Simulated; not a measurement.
# Pb2F2Br2, PBEsol with spin-orbit coupling: a self-consistent calculation at fixed positions

Program: an electronic-structure code (development build), plane waves with its own PAW datasets. The cell is strained, with displaced atoms. It was generated, and needn't be a real material.

## Input

Lengths are in Å, energies in eV and positions fractional. Keys for the starting density, mixing and convergence are left out.

```yaml
crystal:
  lattice:
    - [4.216149, -0.006266, -0.099646]
    - [-0.006266, 4.245483, -0.02053]
    - [-0.180935, -0.037279, 7.426857]
  atoms:
    - { symbol: Pb, position: [0.008869, 0.544154, 0.183594] }
    - { symbol: Pb, position: [0.533902, 0.988125, 0.804068] }
    - { symbol: F, position: [0.992547, 0.997092, 0.005921] }
    - { symbol: F, position: [0.513841, 0.482324, 0.025553] }
    - { symbol: Br, position: [0.043471, 0.532475, 0.641608] }
    - { symbol: Br, position: [0.522484, 0.049729, 0.348238] }
kpoints:
  mp_grid: { grid: [4, 4, 3], shift: [0.0, 0.5, 0.5] }
magnetization:
  noncollinear: true
  spin_orbit: true
scf:
  occupations: { method: fermi_dirac }
hamiltonian:
  pseudopotentials: { kind: paw_fr }
  xc: pbesol
basis:
  ecutwfc: 420
```

## Result

- Free energy: -30663.3578 eV per cell, -5110.5596 eV per atom (its zero depends on the PAW datasets)
- Energy extrapolated to zero smearing: -30663.3578 eV per cell
- Valence electrons: 56
- k-points at the start of the run: 24
- Spin: spinor wavefunctions, with every site's spin moment under 0.01 μB

Electrons near each atom are the smooth valence density's integral over a sphere (radii in Å: Pb 1.40, F 0.96, Br 1.40). The spheres may overlap, only waves up to 11 Å⁻¹ are summed, and the values aren't ionic charges.

| Atom | Electrons |
|---|---|
| Pb 1 | 11.81 |
| Pb 2 | 11.76 |
| F 3 | 6.66 |
| F 4 | 6.66 |
| Br 5 | 6.03 |
| Br 6 | 6.04 |

Long-wave Fourier components of the smooth valence density, as its integral over the cell times exp(-iG·r), in electrons:

| h k l | d, Å | Re | Im |
|---|---|---|---|
| 0 0 1 | 7.420 | 15.1 | -1.28 |
| 0 1 0 | 4.245 | 0.27 | 2.33 |
| 1 0 0 | 4.213 | 0.08 | 1.73 |
| 1 0 -1 | 3.741 | 1.52 | 11.1 |
| 0 0 2 | 3.710 | -3.46 | -3.45 |
| 0 1 -1 | 3.701 | -0.05 | -10.0 |
| 0 1 1 | 3.669 | -0.29 | 11.7 |
| 1 0 1 | 3.590 | -0.18 | -7.80 |
| 1 -1 0 | 2.995 | -9.17 | -0.73 |
| 1 1 0 | 2.985 | -8.44 | 6.48 |
| 1 0 -2 | 2.853 | 3.27 | 12.9 |
| 1 1 -1 | 2.810 | 7.03 | 1.77 |
| 0 1 -2 | 2.808 | -2.98 | -17.1 |
| 1 -1 -1 | 2.804 | 12.3 | 0.33 |

This state isn't known to be the ground state.
